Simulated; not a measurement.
# Mn2S4Cs4, RPBE: a self-consistent calculation at fixed positions

Program: an electronic-structure code (development build), plane waves with its own PAW datasets. The cell is strained, with displaced atoms. It was generated, and needn't be a real material.

## Input

Lengths are in Å, energies in eV and positions fractional. Keys for the starting density, mixing and convergence are left out.

```yaml
crystal:
  lattice:
    - [-0.080387, -0.123265, 6.483578]
    - [7.479276, -0.184117, -0.095114]
    - [3.612662, 6.696036, -3.421768]
  atoms:
    - { symbol: Mn, position: [0.261462, 0.009899, 0.979733] }
    - { symbol: Mn, position: [0.699438, 0.983186, 0.999634] }
    - { symbol: S, position: [0.92231, 0.267821, 0.827917] }
    - { symbol: S, position: [0.10796, 0.742852, 0.183342] }
    - { symbol: S, position: [0.602907, 0.074553, 0.217692] }
    - { symbol: S, position: [0.435404, 0.909524, 0.808243] }
    - { symbol: Cs, position: [0.163575, 0.188361, 0.284982] }
    - { symbol: Cs, position: [0.867999, 0.808582, 0.701822] }
    - { symbol: Cs, position: [0.330035, 0.515509, 0.666318] }
    - { symbol: Cs, position: [0.596898, 0.522035, 0.295624] }
kpoints:
  mp_grid: { grid: [3, 3, 3], shift: [0.0, 0.0, 0.5] }
magnetization:
  spin_polarized: false
scf:
  occupations: { method: fermi_dirac, width: 0.0397 }
  lower_state_search: "off"
hamiltonian:
  pseudopotentials: { kind: paw }
  xc: rpbe
basis:
  ecutwfc: 420
```

## Result

- Free energy: -34155.0240 eV per cell, -3415.5024 eV per atom (its zero depends on the PAW datasets)
- Energy extrapolated to zero smearing: -34154.9924 eV per cell
- Valence electrons: 90
- k-points at the start of the run: 14
- Spin: not polarised

Electrons near each atom are the smooth valence density's integral over a sphere (radii in Å: Mn 1.40, S 1.32, Cs 1.40). The spheres may overlap, only waves up to 11 Å⁻¹ are summed, and the values aren't ionic charges.

| Atom | Electrons |
|---|---|
| Mn 1 | 14.24 |
| Mn 2 | 14.51 |
| S 3 | 5.25 |
| S 4 | 5.27 |
| S 5 | 5.29 |
| S 6 | 5.52 |
| Cs 7 | 6.73 |
| Cs 8 | 6.73 |
| Cs 9 | 6.71 |
| Cs 10 | 6.72 |

Long-wave Fourier components of the smooth valence density, as its integral over the cell times exp(-iG·r), in electrons:

| h k l | d, Å | Re | Im |
|---|---|---|---|
| 0 0 1 | 6.716 | 26.0 | 0.48 |
| 0 1 0 | 6.673 | 27.1 | 2.71 |
| 0 1 1 | 6.394 | 25.9 | 1.10 |
| 1 0 -1 | 5.928 | -2.83 | -2.43 |
| 1 0 0 | 5.747 | -6.07 | -3.05 |
| 1 -1 -1 | 4.960 | -4.30 | 1.84 |
| 1 1 0 | 4.831 | -5.75 | 0.14 |
| 1 1 -1 | 4.043 | -7.19 | -1.51 |
| 1 -1 0 | 3.996 | -0.28 | 2.50 |
| 1 -1 -2 | 3.984 | -6.95 | 0.38 |
| 0 1 -1 | 3.929 | 32.3 | -1.34 |
| 1 1 1 | 3.812 | -6.86 | -4.66 |
| 0 1 2 | 3.758 | 28.8 | 4.59 |
| 1 0 -2 | 3.754 | -3.81 | 1.59 |

This state isn't known to be the ground state.
